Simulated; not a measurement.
# Ag2InLa, a composed functional: a self-consistent calculation at fixed positions

Program: an electronic-structure code (development build), plane waves with its own PAW datasets. The cell matches entry 1509645 of the Crystallography Open Database, at 0.995 times its volume per atom.

## Input

Lengths are in Å, energies in eV and positions fractional. Keys for the starting density, mixing and convergence are left out.

```yaml
crystal:
  lattice:
    - [0.0, 3.571482, 3.571482]
    - [3.571482, 0.0, 3.571482]
    - [3.571482, 3.571482, 0.0]
  atoms:
    - { symbol: Ag, position: [0.25, 0.25, 0.25] }
    - { symbol: Ag, position: [0.75, 0.75, 0.75] }
    - { symbol: In, position: [0.0, 0.0, 0.0] }
    - { symbol: La, position: [0.5, 0.5, 0.5] }
kpoints:
  mp_grid: { grid: [5, 5, 5], shift: [0.0, 0.0, 0.0] }
magnetization:
  spin_polarized: false
scf:
  occupations: { method: gaussian, width: 0.1383 }
  lower_state_search: "off"
hamiltonian:
  pseudopotentials: { kind: paw }
  xc: { exchange: r2scan, correlation: pbesol }
basis:
  ecutwfc: 500
```

## Result

- Free energy: -27122.0736 eV per cell, -6780.5184 eV per atom (its zero depends on the PAW datasets)
- Energy extrapolated to zero smearing: -27122.0666 eV per cell
- Valence electrons: 62
- k-points at the start of the run: 10
- Spin: not polarised

Electrons near each atom are the smooth valence density's integral over a sphere (radii in Å: Ag 1.40, In 1.40, La 1.40). The spheres may overlap, only waves up to 11 Å⁻¹ are summed, and the values aren't ionic charges.

| Atom | Electrons |
|---|---|
| Ag 1 | 18.14 |
| Ag 2 | 18.14 |
| In 3 | 11.45 |
| La 4 | 8.25 |

Long-wave Fourier components of the smooth valence density, as its integral over the cell times exp(-iG·r), in electrons:

| h k l | d, Å | Re | Im |
|---|---|---|---|
| 0 1 0 | 4.124 | 3.42 | 0.00 |
| 1 0 0 | 4.124 | 3.42 | 0.00 |
| 0 0 1 | 4.124 | 3.42 | 0.00 |
| 1 1 1 | 4.124 | 3.42 | 0.00 |
| 0 1 1 | 3.571 | -14.5 | 0.00 |
| 1 0 1 | 3.571 | -14.5 | 0.00 |
| 1 1 0 | 3.571 | -14.5 | 0.00 |
| 1 -1 0 | 2.525 | 31.0 | 0.00 |
| 0 1 -1 | 2.525 | 31.0 | 0.00 |
| 1 0 -1 | 2.525 | 31.0 | 0.00 |
| 1 1 2 | 2.525 | 31.0 | 0.00 |
| 1 2 1 | 2.525 | 31.0 | 0.00 |
| 2 1 1 | 2.525 | 31.0 | 0.00 |
| 0 1 2 | 2.154 | 3.41 | 0.00 |

This state isn't known to be the ground state.
